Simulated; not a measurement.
# Hf2FeC6N6, r2SCAN +U: a self-consistent calculation at fixed positions

Program: an electronic-structure code (development build), plane waves with its own PAW datasets. The cell is a known structure type with other elements put in, at an estimated volume. It was generated, and needn't be a real material.

## Input

Lengths are in Å, energies in eV and positions fractional. Keys for the starting density, mixing and convergence are left out.

```yaml
crystal:
  lattice:
    - [0.0, 5.256771, 5.256771]
    - [5.256771, 0.0, 5.256771]
    - [5.256771, 5.256771, 0.0]
  atoms:
    - { symbol: Hf, position: [0.5, 0.5, 0.5] }
    - { symbol: Hf, position: [0.25, 0.25, 0.25] }
    - { symbol: Fe, position: [0.0, 0.0, 0.0] }
    - { symbol: C, position: [0.81, 0.19, 0.19] }
    - { symbol: C, position: [0.81, 0.19, 0.81] }
    - { symbol: C, position: [0.19, 0.81, 0.81] }
    - { symbol: C, position: [0.19, 0.81, 0.19] }
    - { symbol: C, position: [0.81, 0.81, 0.19] }
    - { symbol: C, position: [0.19, 0.19, 0.81] }
    - { symbol: "N", position: [0.69, 0.31, 0.31] }
    - { symbol: "N", position: [0.69, 0.31, 0.69] }
    - { symbol: "N", position: [0.31, 0.69, 0.69] }
    - { symbol: "N", position: [0.31, 0.69, 0.31] }
    - { symbol: "N", position: [0.69, 0.69, 0.31] }
    - { symbol: "N", position: [0.31, 0.31, 0.69] }
kpoints:
  mp_grid: { grid: [3, 3, 3], shift: [0.0, 0.0, 0.0] }
magnetization:
  spin_polarized: false
scf:
  occupations: { method: fermi_dirac }
  lower_state_search: "off"
hamiltonian:
  pseudopotentials: { kind: paw }
  xc: r2scan
  hubbard:
    projectors: all-electron-ortho-atomic
    sites: [{ species: Fe, l: d, u: 4.54, j: 0.58 }]
basis:
  ecutwfc: 500
```

## Result

- Free energy: -39758.6664 eV per cell, -2650.5778 eV per atom (its zero depends on the PAW datasets)
- Energy extrapolated to zero smearing: -39758.5033 eV per cell
- Valence electrons: 122
- k-points at the start of the run: 4
- Spin: not polarised

Electrons near each atom are the smooth valence density's integral over a sphere (radii in Å: Hf 1.40, Fe 1.40, C 1.06, N 1.02). The spheres may overlap, only waves up to 11 Å⁻¹ are summed, and the values aren't ionic charges.

| Atom | Electrons |
|---|---|
| Hf 1 | 25.06 |
| Hf 2 | 23.46 |
| Fe 3 | 16.68 |
| C 4 | 4.17 |
| C 5 | 4.17 |
| C 6 | 4.17 |
| C 7 | 4.17 |
| C 8 | 4.17 |
| C 9 | 4.17 |
| N 10 | 5.28 |
| N 11 | 5.28 |
| N 12 | 5.28 |
| N 13 | 5.28 |
| N 14 | 5.28 |
| N 15 | 5.28 |

Eigenvalues of the Hubbard occupation matrices (for one spin):

- Fe 3 3d: 0.32 0.32 0.90 0.90 0.90

Long-wave Fourier components of the smooth valence density, as its integral over the cell times exp(-iG·r), in electrons:

| h k l | d, Å | Re | Im |
|---|---|---|---|
| 0 1 0 | 6.070 | -11.0 | -22.8 |
| 1 0 0 | 6.070 | -11.0 | -22.8 |
| 1 1 1 | 6.070 | -11.0 | 22.8 |
| 0 0 1 | 6.070 | -11.0 | -22.8 |
| 0 1 1 | 5.257 | 33.8 | 0.00 |
| 1 0 1 | 5.257 | 33.8 | 0.00 |
| 1 1 0 | 5.257 | 33.8 | 0.00 |
| 0 1 -1 | 3.717 | 45.7 | 0.00 |
| 1 0 -1 | 3.717 | 45.7 | 0.00 |
| 1 2 1 | 3.717 | 45.7 | 0.00 |
| 1 -1 0 | 3.717 | 45.7 | 0.00 |
| 2 1 1 | 3.717 | 45.7 | 0.00 |
| 1 1 2 | 3.717 | 45.7 | 0.00 |
| 0 2 1 | 3.170 | -5.72 | 17.9 |

This state isn't known to be the ground state.
